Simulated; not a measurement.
# NbCrF6, r2SCAN +U: a self-consistent calculation at fixed positions

Program: an electronic-structure code (development build), plane waves with its own PAW datasets. The cell is a slab in vacuum. It was generated, and needn't be a real material.

## Input

Lengths are in Å, energies in eV and positions fractional. Keys for the starting density, mixing and convergence are left out.

```yaml
crystal:
  lattice:
    - [5.765319, 0.0, 0.0]
    - [2.70339, -4.800642, 0.0]
    - [0.0, 0.0, 20.27497532]
  atoms:
    - { symbol: Nb, position: [0.70553, 0.852599, 0.52009245], spin: 1.0 }
    - { symbol: Cr, position: [0.422467, 0.470575, 0.41923602], spin: -3.0 }
    - { symbol: F, position: [0.815239, 0.003259, 0.57973623] }
    - { symbol: F, position: [0.88163, 0.476937, 0.57758838] }
    - { symbol: F, position: [0.589465, 0.662546, 0.47638224] }
    - { symbol: F, position: [0.575287, 0.158451, 0.46832611] }
    - { symbol: F, position: [0.415438, 0.953659, 0.58076398] }
    - { symbol: F, position: [0.07573, 0.685624, 0.48953096] }
kpoints:
  mp_grid: { grid: [4, 4, 1], shift: [0.5, 0.0, 0.0] }
magnetization:
  spin_polarized: true
scf:
  occupations: { method: fermi_dirac, width: 0.0565 }
hamiltonian:
  pseudopotentials: { kind: paw }
  xc: r2scan
  hubbard:
    projectors: all-electron-ortho-atomic
    sites: [{ species: Cr, l: d, u_eff: 5.99 }]
efield:
  axis: 3
  dipole_correction: true
basis:
  ecutwfc: 500
```

## Result

- Free energy: -12804.8683 eV per cell, -1600.6085 eV per atom (its zero depends on the PAW datasets)
- Energy extrapolated to zero smearing: -12804.8683 eV per cell
- Valence electrons: 69
- k-points at the start of the run: 8
- Spin: collinear
- Total spin moment of the cell: about -5.0 μB

Electrons near each atom are the smooth valence density's integral over a sphere (radii in Å: Nb 1.40, Cr 1.40, F 0.96). The spheres may overlap, only waves up to 11 Å⁻¹ are summed, and the values aren't ionic charges. The spin moments are the program's own, from other spheres that don't overlap.

| Atom | Electrons | Spin moment, μB |
|---|---|---|
| Nb 1 | 13.01 | -0.01 |
| Cr 2 | 13.41 | -3.25 |
| F 3 | 6.81 | 0.00 |
| F 4 | 6.66 | 0.01 |
| F 5 | 6.92 | 0.00 |
| F 6 | 6.94 | 0.00 |
| F 7 | 6.70 | 0.00 |
| F 8 | 6.76 | 0.00 |

Eigenvalues of the Hubbard occupation matrices (spin up; spin down):

- Cr 2 3d: 0.01 0.01 0.02 0.02 0.05; 0.93 0.98 0.99 0.99 0.99

Long-wave Fourier components of the smooth valence density, as its integral over the cell times exp(-iG·r), in electrons:

| h k l | d, Å | Re | Im |
|---|---|---|---|
| 0 0 1 | 20.275 | -63.7 | 2.29 |
| 0 0 2 | 10.137 | 49.5 | -3.74 |
| 0 0 3 | 6.758 | -30.3 | 3.70 |
| 0 0 4 | 5.069 | 11.2 | -1.90 |
| 1 0 0 | 5.024 | -16.6 | 14.1 |
| 1 0 1 | 4.876 | 8.95 | -6.59 |
| 1 0 -1 | 4.876 | 21.3 | -20.7 |
| 1 1 0 | 4.861 | -5.71 | 13.0 |
| 0 1 0 | 4.801 | -2.21 | 12.0 |
| 1 1 1 | 4.727 | 11.7 | -20.5 |
| 1 1 -1 | 4.727 | 0.24 | -4.24 |
| 0 1 1 | 4.671 | -0.59 | -2.84 |
| 0 1 -1 | 4.671 | 3.89 | -21.2 |
| 1 0 2 | 4.501 | -0.54 | -0.01 |

This state isn't known to be the ground state.
